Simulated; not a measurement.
# Ag2Be4, HSE06: a self-consistent calculation at fixed positions

Program: an electronic-structure code (development build), plane waves with its own PAW datasets. The cell matches entry 1509228 of the Crystallography Open Database, at 1.029 times its volume per atom.

## Input

Lengths are in Å, energies in eV and positions fractional. Keys for the starting density, mixing and convergence are left out.

```yaml
crystal:
  lattice:
    - [0.0, 3.173471, 3.173471]
    - [3.173471, 0.0, 3.173471]
    - [3.173471, 3.173471, 0.0]
  atoms:
    - { symbol: Ag, position: [0.0, 0.0, 0.0] }
    - { symbol: Ag, position: [0.25, 0.25, 0.25] }
    - { symbol: Be, position: [0.625, 0.625, 0.625] }
    - { symbol: Be, position: [0.125, 0.625, 0.625] }
    - { symbol: Be, position: [0.625, 0.625, 0.125] }
    - { symbol: Be, position: [0.625, 0.125, 0.625] }
kpoints:
  mp_grid: { grid: [3, 3, 3], shift: [0, 0, 0] }
magnetization:
  spin_polarized: false
scf:
  occupations: { method: gaussian, width: 0.0448 }
hamiltonian:
  pseudopotentials: { kind: paw }
  xc: hse06
basis:
  ecutwfc: 420
```

## Result

The hybrid ran on the mesh above. Its free energy and density were then corrected to a 5×5×5 mesh, by adding the change that a PBE run showed between the two meshes.

- Free energy: -15558.8032 eV per cell, -2593.1339 eV per atom (its zero depends on the PAW datasets)
- Valence electrons: 46
- k-points at the start of the run: 4
- Spin: not polarised

Electrons near each atom are the smooth valence density's integral over a sphere (radii in Å: Ag 1.40, Be 1.31). The spheres may overlap, only waves up to 11 Å⁻¹ are summed, and the values aren't ionic charges.

| Atom | Electrons |
|---|---|
| Ag 1 | 18.39 |
| Ag 2 | 18.39 |
| Be 3 | 2.14 |
| Be 4 | 2.14 |
| Be 5 | 2.14 |
| Be 6 | 2.14 |

Long-wave Fourier components of the smooth valence density, as its integral over the cell times exp(-iG·r), in electrons:

| h k l | d, Å | Re | Im |
|---|---|---|---|
| 0 0 1 | 3.664 | 13.0 | -13.0 |
| 0 1 0 | 3.664 | 13.0 | -13.0 |
| 1 0 0 | 3.664 | 13.0 | -13.0 |
| 1 1 1 | 3.664 | 13.0 | 13.0 |
| 0 1 -1 | 2.244 | 19.3 | 0.00 |
| 1 0 -1 | 2.244 | 19.3 | 0.00 |
| 1 1 2 | 2.244 | 19.3 | 0.00 |
| 1 2 1 | 2.244 | 19.3 | 0.00 |
| 1 -1 0 | 2.244 | 19.3 | 0.00 |
| 2 1 1 | 2.244 | 19.3 | 0.00 |
| 0 1 2 | 1.914 | 7.77 | 7.77 |
| 0 2 1 | 1.914 | 7.77 | 7.77 |
| 1 0 2 | 1.914 | 7.77 | 7.77 |
| 1 1 -1 | 1.914 | 7.77 | -7.77 |

This state isn't known to be the ground state.
